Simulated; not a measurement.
# Cl2O2Ni2, BLYP +U: a self-consistent calculation at fixed positions

Program: an electronic-structure code (development build), plane waves with its own PAW datasets. The cell is a known structure type with other elements put in, then strained and with its atoms displaced. It was generated, and needn't be a real material.

## Input

Lengths are in Å, energies in eV and positions fractional. Keys for the starting density, mixing and convergence are left out.

```yaml
crystal:
  lattice:
    - [3.19098, -0.024596, -0.044446]
    - [-0.027393, 3.645676, -0.001334]
    - [-0.10891, -0.002935, 7.603257]
  symmetry: { detect: false, time_reversal: true }
  atoms:
    - { symbol: Cl, position: [0.278905, 0.253074, 0.163597] }
    - { symbol: Cl, position: [0.721676, 0.697593, 0.815917] }
    - { symbol: O, position: [0.750063, 0.724785, 0.469515] }
    - { symbol: O, position: [0.252268, 0.213932, 0.513347] }
    - { symbol: Ni, position: [0.794345, 0.26339, 0.403915], spin: 2.0 }
    - { symbol: Ni, position: [0.250466, 0.735497, 0.624143], spin: 2.0 }
kpoints:
  mp_grid: { grid: [6, 5, 3], shift: [0.0, 0.0, 0.0] }
magnetization:
  spin_polarized: true
scf:
  occupations: { method: fermi_dirac }
  lower_state_search: standard
hamiltonian:
  pseudopotentials: { kind: paw }
  xc: blyp
  hubbard:
    projectors: all-electron-ortho-atomic
    sites: [{ species: Ni, l: d, u_eff: 1.69 }]
    double_counting: amf
basis:
  ecutwfc: 420
```

## Result

- Free energy: -15002.6235 eV per cell, -2500.4373 eV per atom (its zero depends on the PAW datasets)
- Energy extrapolated to zero smearing: -15002.5838 eV per cell
- Valence electrons: 62
- k-points at the start of the run: 46
- Spin: collinear
- Total spin moment of the cell: about 0.2 μB

Electrons near each atom are the smooth valence density's integral over a sphere (radii in Å: Cl 1.28, O 0.95, Ni 1.38). The spheres may overlap, only waves up to 11 Å⁻¹ are summed, and the values aren't ionic charges. The spin moments are the program's own, from other spheres that don't overlap.

| Atom | Electrons | Spin moment, μB |
|---|---|---|
| Cl 1 | 6.16 | -0.11 |
| Cl 2 | 6.33 | 0.02 |
| O 3 | 5.73 | 0.01 |
| O 4 | 5.82 | 0.03 |
| Ni 5 | 18.93 | -0.54 |
| Ni 6 | 18.28 | 0.83 |

Long-wave Fourier components of the smooth valence density, as its integral over the cell times exp(-iG·r), in electrons:

| h k l | d, Å | Re | Im |
|---|---|---|---|
| 0 0 1 | 7.601 | -31.6 | 2.01 |
| 0 0 2 | 3.800 | 9.64 | -0.73 |
| 0 1 0 | 3.645 | -3.69 | -0.16 |
| 0 1 -1 | 3.288 | 24.2 | 2.11 |
| 0 1 1 | 3.285 | -22.1 | -0.05 |
| 1 0 0 | 3.190 | 2.31 | -0.58 |
| 1 0 -1 | 2.971 | -15.4 | 0.79 |
| 1 0 1 | 2.912 | 8.41 | -3.48 |
| 0 1 -2 | 2.632 | -17.1 | -4.21 |
| 0 1 2 | 2.629 | 18.3 | -5.83 |
| 0 0 3 | 2.534 | -0.72 | -5.24 |
| 1 0 -2 | 2.478 | 30.9 | 0.02 |
| 1 -1 0 | 2.419 | -11.6 | 1.22 |
| 1 0 2 | 2.410 | -26.9 | 6.40 |

This state isn't known to be the ground state.
